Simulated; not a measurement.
# Si2As8Li6, a composed functional: a self-consistent calculation at fixed positions

Program: an electronic-structure code (development build), plane waves with its own PAW datasets. The cell is a known structure type with other elements put in, then strained and with its atoms displaced. It was generated, and needn't be a real material.

## Input

Lengths are in Å, energies in eV and positions fractional. Keys for the starting density, mixing and convergence are left out.

```yaml
crystal:
  lattice:
    - [5.665892, 0.005741, 0.112743]
    - [0.006783, 6.78247, -0.056678]
    - [-1.719221, -0.047101, 5.375835]
  atoms:
    - { symbol: Si, position: [0.996643, 0.184761, 0.246673] }
    - { symbol: Si, position: [0.974938, 0.827037, 0.766097] }
    - { symbol: As, position: [0.235027, 0.087495, 0.003801] }
    - { symbol: As, position: [0.798671, 0.093343, 0.493467] }
    - { symbol: As, position: [0.779332, 0.902275, 0.016997] }
    - { symbol: As, position: [0.217291, 0.882123, 0.495808] }
    - { symbol: As, position: [0.732547, 0.32337, 0.990671] }
    - { symbol: As, position: [0.18932, 0.359356, 0.485697] }
    - { symbol: As, position: [0.261353, 0.646848, 0.024781] }
    - { symbol: As, position: [0.767597, 0.648243, 0.544785] }
    - { symbol: Li, position: [0.027161, 0.654906, 0.211677] }
    - { symbol: Li, position: [0.00284, 0.36224, 0.748666] }
    - { symbol: Li, position: [0.507037, 0.154397, 0.736992] }
    - { symbol: Li, position: [0.501641, 0.847486, 0.235692] }
    - { symbol: Li, position: [0.467103, 0.43706, 0.242926] }
    - { symbol: Li, position: [0.510363, 0.586275, 0.766008] }
kpoints:
  mp_grid: { grid: [4, 3, 4], shift: [0.0, 0.0, 0.0] }
magnetization:
  spin_polarized: false
scf:
  occupations: { method: fermi_dirac, width: 0.0657 }
  lower_state_search: "off"
hamiltonian:
  pseudopotentials: { kind: paw }
  xc:
    exchange: { pbe: { weight: 1.0, kappa: 0.926, mu: 0.2797 } }
    correlation: pbe
basis:
  ecutwfc: 420
```

## Result

- Free energy: -41614.2438 eV per cell, -2600.8902 eV per atom (its zero depends on the PAW datasets)
- Energy extrapolated to zero smearing: -41614.2058 eV per cell
- Valence electrons: 146
- k-points at the start of the run: 26
- Spin: not polarised

Electrons near each atom are the smooth valence density's integral over a sphere (radii in Å: Si 1.40, As 1.40, Li 1.40). The spheres may overlap, only waves up to 11 Å⁻¹ are summed, and the values aren't ionic charges.

| Atom | Electrons |
|---|---|
| Si 1 | 5.46 |
| Si 2 | 5.19 |
| As 3 | 14.30 |
| As 4 | 14.45 |
| As 5 | 14.52 |
| As 6 | 14.20 |
| As 7 | 14.62 |
| As 8 | 14.74 |
| As 9 | 14.61 |
| As 10 | 14.69 |
| Li 11 | 4.18 |
| Li 12 | 3.81 |
| Li 13 | 3.85 |
| Li 14 | 3.99 |
| Li 15 | 3.54 |
| Li 16 | 3.42 |

Long-wave Fourier components of the smooth valence density, as its integral over the cell times exp(-iG·r), in electrons:

| h k l | d, Å | Re | Im |
|---|---|---|---|
| 0 1 0 | 6.782 | 10.8 | 1.87 |
| 1 0 0 | 5.431 | 14.6 | 0.09 |
| 0 0 1 | 5.408 | 1.68 | -1.35 |
| 1 0 -1 | 4.534 | -3.19 | 0.17 |
| 0 1 -1 | 4.263 | 2.11 | 1.30 |
| 1 -1 0 | 4.245 | 2.37 | 4.91 |
| 1 1 0 | 4.233 | 8.61 | 1.16 |
| 0 1 1 | 4.194 | 3.31 | -3.49 |
| 1 1 -1 | 3.789 | 9.93 | 7.52 |
| 1 -1 -1 | 3.749 | -15.3 | -5.76 |
| 0 2 0 | 3.391 | -3.22 | -0.28 |
| 1 0 1 | 3.380 | -15.7 | -0.66 |
| 1 -1 1 | 3.040 | -0.94 | -1.44 |
| 1 1 1 | 3.010 | 15.0 | 0.87 |

This state isn't known to be the ground state.
